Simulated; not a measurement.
# Co2Pt4Cr2, a composed functional: a self-consistent calculation at fixed positions

Program: an electronic-structure code (development build), plane waves with its own PAW datasets. The cell is strained, with displaced atoms. It was generated, and needn't be a real material.

## Input

Lengths are in Å, energies in eV and positions fractional. Keys for the starting density, mixing and convergence are left out.

```yaml
crystal:
  lattice:
    - [3.894785, 0.043334, 0.121379]
    - [0.043334, 3.949384, -0.079901]
    - [0.238117, -0.156748, 7.445826]
  atoms:
    - { symbol: Co, position: [0.490216, 0.496383, 0.984066] }
    - { symbol: Co, position: [0.483123, 0.514314, 0.50697] }
    - { symbol: Pt, position: [0.99608, 0.569836, 0.234294] }
    - { symbol: Pt, position: [0.959472, 0.46671, 0.762873] }
    - { symbol: Pt, position: [0.555514, 0.959198, 0.247836] }
    - { symbol: Pt, position: [0.52727, 0.98403, 0.732371] }
    - { symbol: Cr, position: [0.02509, 0.979848, 0.002507] }
    - { symbol: Cr, position: [0.047373, 0.957991, 0.496981] }
kpoints:
  mp_grid: { grid: [5, 5, 3], shift: [0.5, 0.5, 0.0] }
magnetization:
  spin_polarized: false
scf:
  occupations: { method: fermi_dirac, width: 0.0558 }
  lower_state_search: "off"
hamiltonian:
  pseudopotentials: { kind: paw }
  xc: { exchange: r2scan, correlation: pbe }
basis:
  ecutwfc: 500
```

## Result

- Free energy: -67161.8228 eV per cell, -8395.2278 eV per atom (its zero depends on the PAW datasets)
- Energy extrapolated to zero smearing: -67161.7457 eV per cell
- Valence electrons: 134
- k-points at the start of the run: 38
- Spin: not polarised

Electrons near each atom are the smooth valence density's integral over a sphere (radii in Å: Co 1.39, Pt 1.40, Cr 1.40). The spheres may overlap, only waves up to 11 Å⁻¹ are summed, and the values aren't ionic charges.

| Atom | Electrons |
|---|---|
| Co 1 | 16.80 |
| Co 2 | 16.70 |
| Pt 3 | 17.37 |
| Pt 4 | 17.19 |
| Pt 5 | 17.33 |
| Pt 6 | 17.21 |
| Cr 7 | 13.47 |
| Cr 8 | 13.45 |

Long-wave Fourier components of the smooth valence density, as its integral over the cell times exp(-iG·r), in electrons:

| h k l | d, Å | Re | Im |
|---|---|---|---|
| 0 0 1 | 7.430 | 1.29 | 1.80 |
| 0 1 0 | 3.946 | -5.93 | 12.8 |
| 1 0 0 | 3.888 | -6.52 | 3.15 |
| 0 0 2 | 3.715 | -2.00 | -2.01 |
| 0 1 -1 | 3.548 | -12.8 | 0.25 |
| 1 0 1 | 3.539 | 3.12 | -1.02 |
| 0 1 1 | 3.425 | 6.61 | -5.61 |
| 1 0 -1 | 3.358 | 4.17 | 5.14 |
| 1 1 0 | 2.804 | 3.44 | 1.91 |
| 1 0 2 | 2.776 | -6.79 | -13.2 |
| 0 1 -2 | 2.764 | -8.98 | 2.21 |
| 1 -1 0 | 2.737 | 3.02 | -0.90 |
| 0 1 2 | 2.650 | -5.87 | -4.71 |
| 1 1 1 | 2.637 | 7.50 | 2.37 |

This state isn't known to be the ground state.
